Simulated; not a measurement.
# Pt2Se2F6, a composed functional: a self-consistent calculation at fixed positions

Program: an electronic-structure code (development build), plane waves with its own PAW datasets. The cell is a known structure type with other elements put in, at an estimated volume. It was generated, and needn't be a real material.

## Input

Lengths are in Å, energies in eV and positions fractional. Keys for the starting density, mixing and convergence are left out.

```yaml
crystal:
  lattice:
    - [6.255231, 0.0, 0.0]
    - [0.0, 5.212439, 0.0]
    - [-1.269707, 0.0, 4.046926]
  atoms:
    - { symbol: Pt, position: [0.7016, 0.25, 0.3473] }
    - { symbol: Pt, position: [0.2984, 0.75, 0.6527] }
    - { symbol: Se, position: [0.1566, 0.25, 0.0639] }
    - { symbol: Se, position: [0.8434, 0.75, 0.9361] }
    - { symbol: F, position: [0.1081, 0.25, 0.6735] }
    - { symbol: F, position: [0.8919, 0.75, 0.3265] }
    - { symbol: F, position: [0.3287, 0.4855, 0.1743] }
    - { symbol: F, position: [0.6713, 0.9855, 0.8257] }
    - { symbol: F, position: [0.6713, 0.5145, 0.8257] }
    - { symbol: F, position: [0.3287, 0.0145, 0.1743] }
kpoints:
  mp_grid: { grid: [3, 4, 5], shift: [0.0, 0.0, 0.5] }
magnetization:
  spin_polarized: false
scf:
  occupations: { method: fermi_dirac }
  lower_state_search: "off"
hamiltonian:
  pseudopotentials: { kind: paw }
  xc: { exchange: pbe, correlation: vwn5 }
basis:
  ecutwfc: 420
```

## Result

- Free energy: -41127.9159 eV per cell, -4112.7916 eV per atom (its zero depends on the PAW datasets)
- Energy extrapolated to zero smearing: -41127.8351 eV per cell
- Valence electrons: 110
- k-points at the start of the run: 24
- Spin: not polarised

Electrons near each atom are the smooth valence density's integral over a sphere (radii in Å: Pt 1.40, Se 1.40, F 0.96). The spheres may overlap, only waves up to 11 Å⁻¹ are summed, and the values aren't ionic charges.

| Atom | Electrons |
|---|---|
| Pt 1 | 16.85 |
| Pt 2 | 16.85 |
| Se 3 | 18.23 |
| Se 4 | 18.23 |
| F 5 | 6.91 |
| F 6 | 6.91 |
| F 7 | 6.90 |
| F 8 | 6.90 |
| F 9 | 6.90 |
| F 10 | 6.90 |

Long-wave Fourier components of the smooth valence density, as its integral over the cell times exp(-iG·r), in electrons:

| h k l | d, Å | Re | Im |
|---|---|---|---|
| 1 0 0 | 5.968 | 3.95 | 0.00 |
| 0 0 1 | 4.047 | 12.6 | 0.00 |
| 1 0 -1 | 3.942 | 6.69 | 0.00 |
| 1 1 0 | 3.926 | -4.00 | 0.00 |
| 1 -1 0 | 3.926 | 4.00 | 0.00 |
| 0 1 1 | 3.197 | -19.8 | 0.00 |
| 0 1 -1 | 3.197 | 19.8 | 0.00 |
| 1 1 -1 | 3.144 | -36.0 | 0.00 |
| 1 -1 -1 | 3.144 | 36.0 | 0.00 |
| 2 0 0 | 2.984 | -35.3 | 0.00 |
| 1 0 1 | 2.963 | 5.71 | 0.00 |
| 2 0 -1 | 2.842 | -10.6 | 0.00 |
| 0 2 0 | 2.606 | -28.7 | 0.00 |
| 2 1 0 | 2.590 | -36.9 | 0.00 |

This state isn't known to be the ground state.
